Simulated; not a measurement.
# Si2S2Fe2, PBE: a self-consistent calculation at fixed positions

Program: an electronic-structure code (development build), plane waves with its own PAW datasets. The cell is a known structure type with other elements put in, at an estimated volume. It was generated, and needn't be a real material.

## Input

Lengths are in Å, energies in eV and positions fractional. Keys for the starting density, mixing and convergence are left out.

```yaml
crystal:
  lattice:
    - [3.43485962, 0.0, 0.0]
    - [0.0, 3.43485962, 0.0]
    - [0.0, 0.0, 7.80825779]
  atoms:
    - { symbol: Si, position: [0.0, 0.0, 0.0] }
    - { symbol: Si, position: [0.5, 0.5, 0.0] }
    - { symbol: S, position: [0.0, 0.5, 0.622] }
    - { symbol: S, position: [0.5, 0.0, 0.378] }
    - { symbol: Fe, position: [0.0, 0.5, 0.271], spin: 4, spin_axis: [1.0, 0.0, 0.0] }
    - { symbol: Fe, position: [0.5, 0.0, 0.729], spin: 4, spin_axis: [-0.5, 0.86602, 0.0] }
kpoints:
  mp_grid: { grid: [5, 5, 3], shift: [0.0, 0.0, 0.5] }
magnetization:
  noncollinear: true
  spin_orbit: false
scf:
  occupations: { method: fermi_dirac }
hamiltonian:
  pseudopotentials: { kind: paw }
  xc: pbe
basis:
  ecutwfc: 420
```

## Result

- Free energy: -12035.8106 eV per cell, -2005.9684 eV per atom (its zero depends on the PAW datasets)
- Energy extrapolated to zero smearing: -12035.7284 eV per cell
- Valence electrons: 52
- k-points at the start of the run: 12
- Spin: spinor wavefunctions
- Total spin moment of the cell: about (2.7, 4.6, 0.0) μB

Electrons near each atom are the smooth valence density's integral over a sphere (radii in Å: Si 1.40, S 1.32, Fe 1.40). The spheres may overlap, only waves up to 11 Å⁻¹ are summed, and the values aren't ionic charges. The spin moments are the program's own, under a smooth weight round each atom that overlaps its neighbours', so an atom can show some of a neighbour's spin and they needn't add up to the total.

| Atom | Electrons | Spin moment (x, y, z), μB |
|---|---|---|
| Si 1 | 3.56 | 0.02, 0.03, 0.00 |
| Si 2 | 3.56 | 0.02, 0.03, 0.00 |
| S 3 | 5.24 | 0.00, 0.13, 0.00 |
| S 4 | 5.24 | 0.11, 0.06, 0.00 |
| Fe 5 | 15.30 | 2.46, 1.31, 0.00 |
| Fe 6 | 15.30 | -0.09, 2.79, 0.00 |

Long-wave Fourier components of the smooth valence density, as its integral over the cell times exp(-iG·r), in electrons:

| h k l | d, Å | Re | Im |
|---|---|---|---|
| 0 0 1 | 7.808 | -5.00 | 0.00 |
| 0 0 2 | 3.904 | -20.8 | 0.00 |
| 0 1 1 | 3.144 | 0.00 | 19.2 |
| 0 1 -1 | 3.144 | 0.00 | -19.2 |
| 1 0 1 | 3.144 | 0.00 | -19.2 |
| 1 0 -1 | 3.144 | 0.00 | 19.2 |
| 0 0 3 | 2.603 | 11.8 | 0.00 |
| 0 1 2 | 2.579 | 0.00 | -1.50 |
| 0 1 -2 | 2.579 | 0.00 | 1.50 |
| 1 0 2 | 2.579 | 0.00 | 1.50 |
| 1 0 -2 | 2.579 | 0.00 | -1.50 |
| 1 1 0 | 2.429 | -22.2 | 0.00 |
| 1 -1 0 | 2.429 | -22.2 | 0.00 |
| 1 1 1 | 2.319 | 5.13 | 0.00 |

This state isn't known to be the ground state.
